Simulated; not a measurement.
# NaCd4As3, r2SCAN: a self-consistent calculation at fixed positions

Program: an electronic-structure code (development build), plane waves with its own PAW datasets. The cell is strained, with displaced atoms. It was generated, and needn't be a real material.

## Input

Lengths are in Å, energies in eV and positions fractional. Keys for the starting density, mixing and convergence are left out.

```yaml
crystal:
  lattice:
    - [2.203634, 3.812589, 0.067235]
    - [-2.197709, 3.809168, 0.034345]
    - [0.080919, -2.392777, 11.714712]
  atoms:
    - { symbol: Na, position: [0.480988, 0.557922, 0.509242] }
    - { symbol: Cd, position: [0.154039, 0.109442, 0.286898] }
    - { symbol: Cd, position: [0.941359, 0.996086, 0.720019] }
    - { symbol: Cd, position: [0.331349, 0.224786, 0.89971] }
    - { symbol: Cd, position: [0.678211, 0.779909, 0.087505] }
    - { symbol: As, position: [0.232907, 0.19363, 0.645643] }
    - { symbol: As, position: [0.718979, 0.822576, 0.345008] }
    - { symbol: As, position: [0.901047, 0.02638, 0.988082] }
kpoints:
  mp_grid: { grid: [5, 5, 2], shift: [0.0, 0.0, 0.0] }
magnetization:
  spin_polarized: false
scf:
  occupations: { method: fermi_dirac, width: 0.0135 }
  lower_state_search: "off"
hamiltonian:
  pseudopotentials: { kind: paw }
  xc: r2scan
basis:
  ecutwfc: 500
```

## Result

- Free energy: -49154.0600 eV per cell, -6144.2575 eV per atom (its zero depends on the PAW datasets)
- Energy extrapolated to zero smearing: -49154.0593 eV per cell
- Valence electrons: 134
- k-points at the start of the run: 26
- Spin: not polarised

Electrons near each atom are the smooth valence density's integral over a sphere (radii in Å: Na 1.40, Cd 1.40, As 1.40). The spheres may overlap, only waves up to 11 Å⁻¹ are summed, and the values aren't ionic charges.

| Atom | Electrons |
|---|---|
| Na 1 | 8.26 |
| Cd 2 | 18.89 |
| Cd 3 | 18.90 |
| Cd 4 | 18.82 |
| Cd 5 | 18.77 |
| As 6 | 14.27 |
| As 7 | 14.26 |
| As 8 | 14.36 |

Long-wave Fourier components of the smooth valence density, as its integral over the cell times exp(-iG·r), in electrons:

| h k l | d, Å | Re | Im |
|---|---|---|---|
| 0 0 1 | 11.745 | 12.8 | 2.57 |
| 0 0 2 | 5.872 | -6.09 | 3.04 |
| 0 0 3 | 3.915 | 38.8 | 3.95 |
| 1 0 0 | 3.801 | 10.0 | -0.91 |
| 0 1 0 | 3.787 | 46.1 | -9.20 |
| 1 1 -1 | 3.777 | 8.87 | -4.93 |
| 1 1 0 | 3.744 | -20.3 | -6.90 |
| 0 1 -1 | 3.723 | -12.4 | -3.80 |
| 1 0 -1 | 3.707 | -14.7 | 3.23 |
| 1 0 1 | 3.532 | 15.6 | 18.2 |
| 0 1 1 | 3.497 | 34.4 | 1.82 |
| 1 1 -2 | 3.464 | 8.90 | 16.7 |
| 1 1 1 | 3.388 | -28.6 | 26.7 |
| 0 1 -2 | 3.350 | -32.0 | 7.01 |

This state isn't known to be the ground state.
